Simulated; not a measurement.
# K2MoBr6Na, a composed functional: a self-consistent calculation at fixed positions

Program: an electronic-structure code (development build), plane waves with its own PAW datasets. The cell is a known structure type with other elements put in, at an estimated volume. It was generated, and needn't be a real material.

## Input

Lengths are in Å, energies in eV and positions fractional. Keys for the starting density, mixing and convergence are left out.

```yaml
crystal:
  lattice:
    - [0.0, 5.23819, 5.23819]
    - [5.23819, 0.0, 5.23819]
    - [5.23819, 5.23819, 0.0]
  atoms:
    - { symbol: K, position: [0.75, 0.75, 0.75] }
    - { symbol: K, position: [0.25, 0.25, 0.25] }
    - { symbol: Mo, position: [0.5, 0.5, 0.5] }
    - { symbol: Br, position: [0.26496, 0.73504, 0.73504] }
    - { symbol: Br, position: [0.73504, 0.26496, 0.73504] }
    - { symbol: Br, position: [0.73504, 0.26496, 0.26496] }
    - { symbol: Br, position: [0.26496, 0.73504, 0.26496] }
    - { symbol: Br, position: [0.73504, 0.73504, 0.26496] }
    - { symbol: Br, position: [0.26496, 0.26496, 0.73504] }
    - { symbol: Na, position: [0.0, 0.0, 0.0] }
kpoints:
  mp_grid: { grid: [3, 3, 3], shift: [0.0, 0.0, 0.0] }
magnetization:
  spin_polarized: false
scf:
  occupations: { method: fermi_dirac, width: 0.0221 }
  lower_state_search: "off"
hamiltonian:
  pseudopotentials: { kind: paw }
  xc: { exchange: { rpbe: 0.17, slater: 0.83 }, correlation: pbe }
basis:
  ecutwfc: 420
```

## Result

- Free energy: -25332.8508 eV per cell, -2533.2851 eV per atom (its zero depends on the PAW datasets)
- Energy extrapolated to zero smearing: -25332.8423 eV per cell
- Valence electrons: 83
- k-points at the start of the run: 4
- Spin: not polarised

Electrons near each atom are the smooth valence density's integral over a sphere (radii in Å: K 1.40, Mo 1.40, Br 1.40, Na 1.40). The spheres may overlap, only waves up to 11 Å⁻¹ are summed, and the values aren't ionic charges.

| Atom | Electrons |
|---|---|
| K 1 | 7.77 |
| K 2 | 7.77 |
| Mo 3 | 12.84 |
| Br 4 | 6.13 |
| Br 5 | 6.13 |
| Br 6 | 6.13 |
| Br 7 | 6.13 |
| Br 8 | 6.13 |
| Br 9 | 6.13 |
| Na 10 | 8.38 |

Long-wave Fourier components of the smooth valence density, as its integral over the cell times exp(-iG·r), in electrons:

| h k l | d, Å | Re | Im |
|---|---|---|---|
| 0 1 0 | 6.048 | -6.92 | 0.00 |
| 1 0 0 | 6.048 | -6.92 | 0.00 |
| 1 1 1 | 6.048 | -6.92 | 0.00 |
| 0 0 1 | 6.048 | -6.92 | 0.00 |
| 0 1 1 | 5.238 | 15.6 | 0.00 |
| 1 0 1 | 5.238 | 15.6 | 0.00 |
| 1 1 0 | 5.238 | 15.6 | 0.00 |
| 0 1 -1 | 3.704 | 20.5 | 0.00 |
| 1 0 -1 | 3.704 | 20.5 | 0.00 |
| 1 1 2 | 3.704 | 20.5 | 0.00 |
| 1 2 1 | 3.704 | 20.5 | 0.00 |
| 1 -1 0 | 3.704 | 20.5 | 0.00 |
| 2 1 1 | 3.704 | 20.5 | 0.00 |
| 0 2 1 | 3.159 | -0.76 | 0.00 |

This state isn't known to be the ground state.
